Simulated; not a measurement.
# Rh4Te8, PBE: a self-consistent calculation at fixed positions

Program: an electronic-structure code (development build), plane waves with its own PAW datasets. The cell is strained, with displaced atoms. It was generated, and needn't be a real material.

## Input

Lengths are in Å, energies in eV and positions fractional. Keys for the starting density, mixing and convergence are left out.

```yaml
crystal:
  lattice:
    - [6.574704, -0.057045, 0.114995]
    - [-0.057045, 6.373026, 0.078631]
    - [0.114995, 0.078631, 6.533173]
  atoms:
    - { symbol: Rh, position: [0.968584, 0.997842, 0.997495] }
    - { symbol: Rh, position: [0.529652, 0.006416, 0.507839] }
    - { symbol: Rh, position: [0.479624, 0.483514, 0.028835] }
    - { symbol: Rh, position: [0.008852, 0.48378, 0.465453] }
    - { symbol: Te, position: [0.351226, 0.333412, 0.380978] }
    - { symbol: Te, position: [0.077921, 0.627119, 0.851122] }
    - { symbol: Te, position: [0.849587, 0.114433, 0.654831] }
    - { symbol: Te, position: [0.675694, 0.821187, 0.136685] }
    - { symbol: Te, position: [0.612395, 0.633459, 0.644862] }
    - { symbol: Te, position: [0.89394, 0.386492, 0.18555] }
    - { symbol: Te, position: [0.118758, 0.889078, 0.38988] }
    - { symbol: Te, position: [0.334921, 0.150223, 0.851536] }
kpoints:
  mp_grid: { grid: [3, 3, 3], shift: [0.0, 0.5, 0.5] }
magnetization:
  spin_polarized: false
scf:
  occupations: { method: fermi_dirac }
  lower_state_search: "off"
hamiltonian:
  pseudopotentials: { kind: paw }
  xc: pbe
basis:
  ecutwfc: 420
```

## Result

- Free energy: -81451.0509 eV per cell, -6787.5876 eV per atom (its zero depends on the PAW datasets)
- Energy extrapolated to zero smearing: -81450.9371 eV per cell
- Valence electrons: 196
- k-points at the start of the run: 14
- Spin: not polarised

Electrons near each atom are the smooth valence density's integral over a sphere (radii in Å: Rh 1.40, Te 1.40). The spheres may overlap, only waves up to 11 Å⁻¹ are summed, and the values aren't ionic charges.

| Atom | Electrons |
|---|---|
| Rh 1 | 16.57 |
| Rh 2 | 16.47 |
| Rh 3 | 16.27 |
| Rh 4 | 16.87 |
| Te 5 | 14.24 |
| Te 6 | 14.09 |
| Te 7 | 14.24 |
| Te 8 | 14.24 |
| Te 9 | 14.08 |
| Te 10 | 14.55 |
| Te 11 | 14.08 |
| Te 12 | 14.11 |

Long-wave Fourier components of the smooth valence density, as its integral over the cell times exp(-iG·r), in electrons:

| h k l | d, Å | Re | Im |
|---|---|---|---|
| 1 0 0 | 6.571 | 9.38 | 5.20 |
| 0 0 1 | 6.529 | -5.97 | -1.84 |
| 0 1 0 | 6.371 | -1.03 | -3.30 |
| 1 0 1 | 4.715 | 4.45 | -1.46 |
| 0 1 1 | 4.617 | -5.26 | 13.9 |
| 1 -1 0 | 4.616 | 13.4 | 2.62 |
| 1 0 -1 | 4.551 | 1.84 | 6.92 |
| 1 1 0 | 4.533 | -10.9 | 7.99 |
| 0 1 -1 | 4.504 | -2.53 | -4.28 |
| 1 1 1 | 3.799 | 16.5 | 7.06 |
| 1 -1 1 | 3.781 | 30.6 | -1.47 |
| 1 -1 -1 | 3.757 | 30.0 | -0.61 |
| 1 1 -1 | 3.652 | 24.8 | -1.20 |
| 2 0 0 | 3.285 | 37.3 | 3.24 |

This state isn't known to be the ground state.
